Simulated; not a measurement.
# Hg3Be, a composed functional: a self-consistent calculation at fixed positions

Program: an electronic-structure code (development build), plane waves with its own PAW datasets. The cell is a known structure type with other elements put in, at an estimated volume. It was generated, and needn't be a real material.

## Input

Lengths are in Å, energies in eV and positions fractional. Keys for the starting density, mixing and convergence are left out.

```yaml
crystal:
  lattice:
    - [4.145018, 0.0, 0.0]
    - [0.0, 4.145018, 0.0]
    - [0.0, 0.0, 4.145018]
  atoms:
    - { symbol: Hg, position: [0.0, 0.5, 0.5] }
    - { symbol: Hg, position: [0.5, 0.0, 0.5] }
    - { symbol: Hg, position: [0.5, 0.5, 0.0] }
    - { symbol: Be, position: [0.0, 0.0, 0.0] }
kpoints:
  mp_grid: { grid: [4, 4, 4], shift: [0.5, 0.5, 0.5] }
magnetization:
  spin_polarized: false
scf:
  occupations: { method: fermi_dirac }
  lower_state_search: "off"
hamiltonian:
  pseudopotentials: { kind: paw }
  xc: { exchange: b88, correlation: vwn5 }
basis:
  ecutwfc: 420
```

## Result

- Free energy: -41945.4074 eV per cell, -10486.3519 eV per atom (its zero depends on the PAW datasets)
- Energy extrapolated to zero smearing: -41945.3734 eV per cell
- Valence electrons: 62
- k-points at the start of the run: 4
- Spin: not polarised

Electrons near each atom are the smooth valence density's integral over a sphere (radii in Å: Hg 1.40, Be 1.31). The spheres may overlap, only waves up to 11 Å⁻¹ are summed, and the values aren't ionic charges.

| Atom | Electrons |
|---|---|
| Hg 1 | 18.77 |
| Hg 2 | 18.77 |
| Hg 3 | 18.77 |
| Be 4 | 1.36 |

Long-wave Fourier components of the smooth valence density, as its integral over the cell times exp(-iG·r), in electrons:

| h k l | d, Å | Re | Im |
|---|---|---|---|
| 0 0 1 | 4.145 | -14.5 | 0.00 |
| 0 1 0 | 4.145 | -14.5 | 0.00 |
| 1 0 0 | 4.145 | -14.5 | 0.00 |
| 0 1 1 | 2.931 | -11.9 | 0.00 |
| 0 1 -1 | 2.931 | -11.9 | 0.00 |
| 1 0 1 | 2.931 | -11.9 | 0.00 |
| 1 0 -1 | 2.931 | -11.9 | 0.00 |
| 1 1 0 | 2.931 | -11.9 | 0.00 |
| 1 -1 0 | 2.931 | -11.9 | 0.00 |
| 1 1 1 | 2.393 | 30.0 | 0.00 |
| 1 1 -1 | 2.393 | 30.0 | 0.00 |
| 1 -1 1 | 2.393 | 30.0 | 0.00 |
| 1 -1 -1 | 2.393 | 30.0 | 0.00 |
| 0 0 2 | 2.072 | 24.6 | 0.00 |

This state isn't known to be the ground state.
